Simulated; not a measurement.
# Pd5I2Al, HSE06: a self-consistent calculation at fixed positions

Program: an electronic-structure code (development build), plane waves with its own PAW datasets. The cell matches entry 1527794 of the Crystallography Open Database, at 0.978 times its volume per atom.

## Input

Lengths are in Å, energies in eV and positions fractional. Keys for the starting density, mixing and convergence are left out.

```yaml
crystal:
  lattice:
    - [0.0, 4.022209, 0.0]
    - [4.022209, 0.0, 0.0]
    - [2.011105, 2.011105, -9.7076]
  atoms:
    - { symbol: Pd, position: [0.0, 0.0, 0.0] }
    - { symbol: I, position: [0.18277, 0.18277, 0.63446] }
    - { symbol: I, position: [0.81723, 0.81723, 0.36554] }
    - { symbol: Pd, position: [0.58894, 0.08894, 0.82212] }
    - { symbol: Pd, position: [0.08894, 0.58894, 0.82212] }
    - { symbol: Pd, position: [0.41106, 0.91106, 0.17788] }
    - { symbol: Pd, position: [0.91106, 0.41106, 0.17788] }
    - { symbol: Al, position: [0.5, 0.5, 0.0] }
kpoints:
  mp_grid: { grid: [3, 3, 1], shift: [0, 0, 0] }
magnetization:
  spin_polarized: false
scf:
  occupations: { method: fermi_dirac }
hamiltonian:
  pseudopotentials: { kind: paw }
  xc: hse06
basis:
  ecutwfc: 420
```

## Result

The hybrid ran on the mesh above. Its free energy and density were then corrected to a 5×5×2 mesh, by adding the change that a PBE run showed between the two meshes.

- Free energy: -50453.6997 eV per cell, -6306.7125 eV per atom (its zero depends on the PAW datasets)
- Valence electrons: 127
- k-points at the start of the run: 4
- Spin: not polarised

Electrons near each atom are the smooth valence density's integral over a sphere (radii in Å: Pd 1.40, I 1.40, Al 1.40). The spheres may overlap, only waves up to 11 Å⁻¹ are summed, and the values aren't ionic charges.

| Atom | Electrons |
|---|---|
| Pd 1 | 17.57 |
| I 2 | 15.15 |
| I 3 | 15.15 |
| Pd 4 | 17.49 |
| Pd 5 | 17.49 |
| Pd 6 | 17.49 |
| Pd 7 | 17.49 |
| Al 8 | 2.21 |

Long-wave Fourier components of the smooth valence density, as its integral over the cell times exp(-iG·r), in electrons:

| h k l | d, Å | Re | Im |
|---|---|---|---|
| 0 0 1 | 9.708 | 28.6 | 0.00 |
| 0 0 2 | 4.854 | -23.8 | 0.00 |
| 0 1 0 | 3.939 | 22.7 | 0.00 |
| 0 1 1 | 3.939 | 22.8 | 0.00 |
| 1 0 0 | 3.939 | 22.7 | 0.00 |
| 1 0 1 | 3.939 | 22.8 | 0.00 |
| 0 1 -1 | 3.416 | -9.20 | 0.00 |
| 1 0 2 | 3.416 | -9.21 | 0.00 |
| 1 0 -1 | 3.416 | -9.20 | 0.00 |
| 0 1 2 | 3.416 | -9.21 | 0.00 |
| 0 0 3 | 3.236 | -17.7 | 0.00 |
| 1 1 1 | 2.844 | -14.0 | 0.00 |
| 1 -1 0 | 2.844 | -14.0 | 0.00 |
| 0 1 -2 | 2.794 | 26.9 | 0.00 |

This state isn't known to be the ground state.
